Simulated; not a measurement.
# Fe2Yb2Ge2, PBE: a self-consistent calculation at fixed positions

Program: an electronic-structure code (development build), plane waves with its own PAW datasets. The cell is disordered. It was generated, and needn't be a real material.

## Input

Lengths are in Å, energies in eV and positions fractional. Keys for the starting density, mixing and convergence are left out.

```yaml
crystal:
  lattice:
    - [5.205629, 0.085392, -0.143982]
    - [0.257585, 5.024496, 0.586661]
    - [0.348253, -0.48026, 4.25688]
  atoms:
    - { symbol: Fe, position: [0.868014, 0.899069, 0.171604] }
    - { symbol: Fe, position: [0.75356, 0.627912, 0.629192] }
    - { symbol: Yb, position: [0.078531, 0.384102, 0.052953] }
    - { symbol: Yb, position: [0.253564, 0.87448, 0.67282] }
    - { symbol: Ge, position: [0.756178, 0.10061, 0.68428] }
    - { symbol: Ge, position: [0.404541, 0.364678, 0.522995] }
kpoints:
  mp_grid: { grid: [4, 4, 4], shift: [0.5, 0.5, 0.0] }
magnetization:
  spin_polarized: false
scf:
  occupations: { method: fermi_dirac }
  lower_state_search: "off"
hamiltonian:
  pseudopotentials: { kind: paw }
  xc: pbe
basis:
  ecutwfc: 420
```

## Result

- Free energy: -45139.1216 eV per cell, -7523.1869 eV per atom (its zero depends on the PAW datasets)
- Energy extrapolated to zero smearing: -45138.9108 eV per cell
- Valence electrons: 108
- k-points at the start of the run: 32
- Spin: not polarised

Electrons near each atom are the smooth valence density's integral over a sphere (radii in Å: Fe 1.40, Yb 1.40, Ge 1.40). The spheres may overlap, only waves up to 11 Å⁻¹ are summed, and the values aren't ionic charges.

| Atom | Electrons |
|---|---|
| Fe 1 | 15.72 |
| Fe 2 | 15.77 |
| Yb 3 | 22.26 |
| Yb 4 | 22.25 |
| Ge 5 | 13.41 |
| Ge 6 | 13.35 |

Long-wave Fourier components of the smooth valence density, as its integral over the cell times exp(-iG·r), in electrons:

| h k l | d, Å | Re | Im |
|---|---|---|---|
| 1 0 0 | 5.191 | 18.1 | -0.58 |
| 0 1 0 | 5.055 | 2.48 | 3.24 |
| 0 0 1 | 4.292 | -9.51 | 20.9 |
| 1 1 0 | 3.742 | -5.09 | 5.74 |
| 1 -1 0 | 3.512 | 6.32 | 4.17 |
| 1 0 1 | 3.395 | 30.2 | -15.4 |
| 0 1 1 | 3.279 | -12.1 | -2.26 |
| 0 1 -1 | 3.264 | 3.81 | -16.1 |
| 1 0 -1 | 3.227 | 23.0 | 10.9 |
| 1 1 1 | 2.879 | -0.93 | 13.4 |
| 1 1 -1 | 2.766 | -32.3 | -13.0 |
| 1 -1 1 | 2.761 | 8.21 | 8.74 |
| 1 -1 -1 | 2.677 | -21.3 | 39.0 |
| 2 0 0 | 2.595 | -23.4 | 7.94 |

This state isn't known to be the ground state.
